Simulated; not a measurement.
# EuS, a composed functional: a self-consistent calculation at fixed positions

Program: an electronic-structure code (development build), plane waves with its own PAW datasets. The cell is a known structure type with other elements put in, then strained and with its atoms displaced. It was generated, and needn't be a real material.

## Input

Lengths are in Å, energies in eV and positions fractional. Keys for the starting density, mixing and convergence are left out.

```yaml
crystal:
  lattice:
    - [0.047848, 3.052994, 3.059376]
    - [3.098561, 0.068909, 3.038316]
    - [3.067292, 3.000665, 0.100178]
  atoms:
    - { symbol: Eu, position: [0.976669, 0.864171, 0.090075] }
    - { symbol: S, position: [0.509374, 0.436148, 0.542706] }
kpoints:
  mp_grid: { grid: [5, 5, 5], shift: [0.0, 0.5, 0.5] }
magnetization:
  spin_polarized: true
scf:
  occupations: { method: fermi_dirac }
hamiltonian:
  pseudopotentials: { kind: paw }
  xc: { exchange: r2scan, correlation: pbesol }
basis:
  ecutwfc: 500
```

## Result

- Free energy: -9704.2766 eV per cell, -4852.1383 eV per atom (its zero depends on the PAW datasets)
- Energy extrapolated to zero smearing: -9704.2646 eV per cell
- Valence electrons: 23
- k-points at the start of the run: 63
- Spin: collinear
- Total spin moment of the cell: about 7.0 μB

Electrons near each atom are the smooth valence density's integral over a sphere (radii in Å: Eu 1.40, S 1.32). The spheres may overlap, only waves up to 11 Å⁻¹ are summed, and the values aren't ionic charges. The spin moments are the program's own, from other spheres that don't overlap.

| Atom | Electrons | Spin moment, μB |
|---|---|---|
| Eu 1 | 14.81 | 6.76 |
| S 2 | 5.42 | -0.07 |

Long-wave Fourier components of the smooth valence density, as its integral over the cell times exp(-iG·r), in electrons:

| h k l | d, Å | Re | Im |
|---|---|---|---|
| 1 1 1 | 3.567 | 6.61 | 4.44 |
| 1 0 0 | 3.493 | 7.46 | 1.82 |
| 0 1 0 | 3.458 | 4.07 | 6.93 |
| 0 0 1 | 3.411 | 5.94 | -4.93 |
| 0 1 1 | 3.058 | 12.3 | 3.19 |
| 1 1 0 | 2.996 | 7.85 | 9.10 |
| 1 0 1 | 2.990 | 11.5 | -4.85 |
| 1 2 1 | 2.168 | 2.89 | 7.05 |
| 2 1 1 | 2.161 | 6.75 | 3.73 |
| 1 1 2 | 2.143 | 7.70 | -1.09 |
| 1 -1 0 | 2.133 | 6.00 | -4.79 |
| 1 0 -1 | 2.113 | 5.94 | 4.49 |
| 0 1 -1 | 2.075 | 1.68 | 6.88 |
| 1 2 2 | 1.860 | 3.59 | 3.46 |

This state isn't known to be the ground state.
